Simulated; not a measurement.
# Cu2O6C2H4, r2SCAN: a self-consistent calculation at fixed positions

Program: an electronic-structure code (development build), plane waves with its own PAW datasets. The cell is strained, with displaced atoms. It was generated, and needn't be a real material.

## Input

Lengths are in Å, energies in eV and positions fractional. Keys for the starting density, mixing and convergence are left out.

```yaml
crystal:
  lattice:
    - [3.213936, -0.028589, 0.032962]
    - [-0.052121, 5.952848, 0.00508]
    - [-1.390848, 0.019078, 7.09445]
  atoms:
    - { symbol: Cu, position: [0.50039, 0.49799, 0.497152] }
    - { symbol: Cu, position: [0.499403, 0.001769, 0.499265] }
    - { symbol: O, position: [0.105133, 0.743302, 0.439189] }
    - { symbol: O, position: [0.894883, 0.25268, 0.556078] }
    - { symbol: O, position: [0.418844, 0.443451, 0.226851] }
    - { symbol: O, position: [0.592619, 0.942862, 0.774323] }
    - { symbol: O, position: [0.572129, 0.559884, 0.768763] }
    - { symbol: O, position: [0.417848, 0.052624, 0.228938] }
    - { symbol: C, position: [0.418005, 0.253174, 0.151821] }
    - { symbol: C, position: [0.586091, 0.744411, 0.850084] }
    - { symbol: H, position: [0.403549, 0.255025, 0.00519] }
    - { symbol: H, position: [0.600346, 0.751001, 0.996173] }
    - { symbol: H, position: [0.044467, 0.742954, 0.315783] }
    - { symbol: H, position: [0.950279, 0.256121, 0.685388] }
kpoints:
  mp_grid: { grid: [6, 3, 3], shift: [0.0, 0.5, 0.5] }
magnetization:
  spin_polarized: false
scf:
  occupations: { method: fermi_dirac }
  lower_state_search: "off"
hamiltonian:
  pseudopotentials: { kind: paw }
  xc: r2scan
basis:
  ecutwfc: 500
```

## Result

- Free energy: -17236.6841 eV per cell, -1231.1917 eV per atom (its zero depends on the PAW datasets)
- Energy extrapolated to zero smearing: -17236.5650 eV per cell
- Valence electrons: 86
- k-points at the start of the run: 28
- Spin: not polarised

Electrons near each atom are the smooth valence density's integral over a sphere (radii in Å: Cu 1.40, O 0.95, C 1.06, H 0.66). The spheres may overlap, only waves up to 11 Å⁻¹ are summed, and the values aren't ionic charges.

| Atom | Electrons |
|---|---|
| Cu 1 | 19.01 |
| Cu 2 | 18.95 |
| O 3 | 5.95 |
| O 4 | 5.92 |
| O 5 | 5.98 |
| O 6 | 5.92 |
| O 7 | 6.00 |
| O 8 | 5.90 |
| C 9 | 5.39 |
| C 10 | 5.50 |
| H 11 | 0.93 |
| H 12 | 0.93 |
| H 13 | 1.33 |
| H 14 | 1.19 |

Long-wave Fourier components of the smooth valence density, as its integral over the cell times exp(-iG·r), in electrons:

| h k l | d, Å | Re | Im |
|---|---|---|---|
| 0 0 1 | 7.108 | -38.1 | -0.58 |
| 0 1 0 | 5.952 | -0.48 | -0.14 |
| 0 1 1 | 4.568 | -6.61 | 0.69 |
| 0 1 -1 | 4.559 | 7.28 | 0.28 |
| 0 0 2 | 3.554 | 18.7 | 0.88 |
| 1 0 0 | 3.160 | -42.1 | 0.09 |
| 1 0 -1 | 3.105 | 29.6 | -0.24 |
| 0 1 2 | 3.054 | -12.9 | -0.80 |
| 0 1 -2 | 3.049 | 12.5 | -0.57 |
| 0 2 0 | 2.976 | 27.1 | -0.15 |
| 1 -1 0 | 2.811 | 0.21 | 0.18 |
| 1 -1 -1 | 2.773 | 18.7 | 0.17 |
| 1 1 0 | 2.772 | 0.02 | 0.61 |
| 0 2 1 | 2.747 | -20.9 | -0.13 |

This state isn't known to be the ground state.
